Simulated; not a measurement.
# TeCl2, PBE: a self-consistent calculation at fixed positions

Program: an electronic-structure code (development build), plane waves with its own PAW datasets. The cell is a known structure type with other elements put in, at an estimated volume. It was generated, and needn't be a real material.

## Input

Lengths are in Å, energies in eV and positions fractional. Keys for the starting density, mixing and convergence are left out.

```yaml
crystal:
  lattice:
    - [3.888097, 0.0, 0.0]
    - [-1.944048, 3.367193, 0.0]
    - [0.0, -2.244792, 6.339241]
  atoms:
    - { symbol: Te, position: [0.0, 0.0, 0.0] }
    - { symbol: Cl, position: [0.25, 0.5, 0.75] }
    - { symbol: Cl, position: [0.75, 0.5, 0.25] }
kpoints:
  mp_grid: { grid: [5, 6, 3], shift: [0.5, 0.0, 0.0] }
magnetization:
  spin_polarized: false
scf:
  occupations: { method: fermi_dirac }
  lower_state_search: "off"
hamiltonian:
  pseudopotentials: { kind: paw }
  xc: pbe
basis:
  ecutwfc: 420
```

## Result

- Free energy: -9138.1355 eV per cell, -3046.0452 eV per atom (its zero depends on the PAW datasets)
- Energy extrapolated to zero smearing: -9138.0732 eV per cell
- Valence electrons: 30
- k-points at the start of the run: 46
- Spin: not polarised

Electrons near each atom are the smooth valence density's integral over a sphere (radii in Å: Te 1.40, Cl 1.28). The spheres may overlap, only waves up to 11 Å⁻¹ are summed, and the values aren't ionic charges.

| Atom | Electrons |
|---|---|
| Te 1 | 13.88 |
| Cl 2 | 6.14 |
| Cl 3 | 6.14 |

Long-wave Fourier components of the smooth valence density, as the integral over the cell of the density times exp(-iG·r), in electrons:

| h k l | d, Å | Re | Im |
|---|---|---|---|
| 0 0 1 | 6.339 | 13.7 | 0.00 |
| 0 1 -1 | 3.316 | 10.1 | 0.00 |
| 1 0 0 | 3.316 | 10.1 | 0.00 |
| 1 -1 0 | 3.316 | 10.1 | 0.00 |
| 1 0 -1 | 3.174 | 2.28 | 0.00 |
| 1 -1 1 | 3.174 | 2.29 | 0.00 |
| 0 1 0 | 3.174 | 2.27 | 0.00 |
| 0 0 2 | 3.170 | 2.29 | 0.00 |
| 1 0 1 | 2.748 | 14.7 | 0.00 |
| 0 1 -2 | 2.748 | 14.7 | 0.00 |
| 1 -1 -1 | 2.748 | 14.7 | 0.00 |
| 1 0 -2 | 2.521 | 7.81 | 0.00 |
| 1 -1 2 | 2.521 | 7.81 | 0.00 |
| 0 1 1 | 2.521 | 7.79 | 0.00 |

This state isn't known to be the ground state.
